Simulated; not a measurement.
# Pt8Bi16, r2SCAN: a self-consistent calculation at fixed positions

Program: an electronic-structure code (development build), plane waves with its own PAW datasets. The cell is strained, with displaced atoms. It was generated, and needn't be a real material.

## Input

Lengths are in Å, energies in eV and positions fractional. Keys for the starting density, mixing and convergence are left out.

```yaml
crystal:
  lattice:
    - [13.005964, -0.03793, 0.010449]
    - [-0.018965, 6.476396, 0.016266]
    - [0.005225, 0.016266, 6.496938]
  atoms:
    - { symbol: Pt, position: [0.997759, 0.001221, 0.99669] }
    - { symbol: Pt, position: [0.504003, 0.992235, 0.998981] }
    - { symbol: Pt, position: [0.247712, 0.009052, 0.499418] }
    - { symbol: Pt, position: [0.745398, 0.99914, 0.498529] }
    - { symbol: Pt, position: [0.246879, 0.496943, 0.010048] }
    - { symbol: Pt, position: [0.749605, 0.48991, 0.994972] }
    - { symbol: Pt, position: [0.00153, 0.498082, 0.500064] }
    - { symbol: Pt, position: [0.498434, 0.497589, 0.502232] }
    - { symbol: Bi, position: [0.181066, 0.365829, 0.366527] }
    - { symbol: Bi, position: [0.683454, 0.366826, 0.35865] }
    - { symbol: Bi, position: [0.066191, 0.638166, 0.873065] }
    - { symbol: Bi, position: [0.56468, 0.626484, 0.863817] }
    - { symbol: Bi, position: [0.430101, 0.13722, 0.629191] }
    - { symbol: Bi, position: [0.933168, 0.12494, 0.634706] }
    - { symbol: Bi, position: [0.311268, 0.881761, 0.129762] }
    - { symbol: Bi, position: [0.817516, 0.877328, 0.124841] }
    - { symbol: Bi, position: [0.316329, 0.626828, 0.632359] }
    - { symbol: Bi, position: [0.810382, 0.62557, 0.628213] }
    - { symbol: Bi, position: [0.438297, 0.36932, 0.119838] }
    - { symbol: Bi, position: [0.939101, 0.37062, 0.127691] }
    - { symbol: Bi, position: [0.06428, 0.867801, 0.373384] }
    - { symbol: Bi, position: [0.568403, 0.872174, 0.37428] }
    - { symbol: Bi, position: [0.183392, 0.1216, 0.862318] }
    - { symbol: Bi, position: [0.690266, 0.126376, 0.872612] }
kpoints:
  mp_grid: { grid: [2, 3, 3], shift: [0.5, 0.5, 0.5] }
magnetization:
  spin_polarized: false
scf:
  occupations: { method: fermi_dirac, width: 0.0392 }
  lower_state_search: "off"
hamiltonian:
  pseudopotentials: { kind: paw }
  xc: r2scan
basis:
  ecutwfc: 500
```

## Result

- Free energy: -298874.0127 eV per cell, -12453.0839 eV per atom (its zero depends on the PAW datasets)
- Energy extrapolated to zero smearing: -298874.0100 eV per cell
- Valence electrons: 384
- k-points at the start of the run: 9
- Spin: not polarised

Electrons near each atom are the smooth valence density's integral over a sphere (radii in Å: Pt 1.40, Bi 1.40). The spheres may overlap, only waves up to 11 Å⁻¹ are summed, and the values aren't ionic charges.

| Atom | Electrons |
|---|---|
| Pt 1 | 17.36 |
| Pt 2 | 17.24 |
| Pt 3 | 17.35 |
| Pt 4 | 17.32 |
| Pt 5 | 17.25 |
| Pt 6 | 17.31 |
| Pt 7 | 17.28 |
| Pt 8 | 17.31 |
| Bi 9 | 13.07 |
| Bi 10 | 13.04 |
| Bi 11 | 13.04 |
| Bi 12 | 13.06 |
| Bi 13 | 13.03 |
| Bi 14 | 13.03 |
| Bi 15 | 13.01 |
| Bi 16 | 13.04 |
| Bi 17 | 12.99 |
| Bi 18 | 13.01 |
| Bi 19 | 13.01 |
| Bi 20 | 13.03 |
| Bi 21 | 13.03 |
| Bi 22 | 13.04 |
| Bi 23 | 13.06 |
| Bi 24 | 13.08 |

Long-wave Fourier components of the smooth valence density, as the integral over the cell of the density times exp(-iG·r), in electrons:

| h k l | d, Å | Re | Im |
|---|---|---|---|
| 1 0 0 | 13.006 | 1.07 | 0.55 |
| 2 0 0 | 6.503 | -0.62 | -3.63 |
| 0 0 1 | 6.497 | 1.19 | 1.26 |
| 0 1 0 | 6.476 | 1.87 | -3.02 |
| 1 0 1 | 5.816 | 0.43 | 0.65 |
| 1 -1 0 | 5.811 | 1.84 | 0.28 |
| 1 0 -1 | 5.808 | 1.87 | 2.04 |
| 1 1 0 | 5.784 | 1.12 | 0.71 |
| 2 -1 0 | 4.602 | -4.25 | -2.19 |
| 2 0 1 | 4.600 | -2.08 | 1.60 |
| 0 1 1 | 4.598 | -1.07 | 0.23 |
| 2 0 -1 | 4.592 | 2.62 | 0.50 |
| 2 1 0 | 4.575 | -0.83 | 2.19 |
| 0 1 -1 | 4.575 | 1.92 | -0.57 |

This state isn't known to be the ground state.
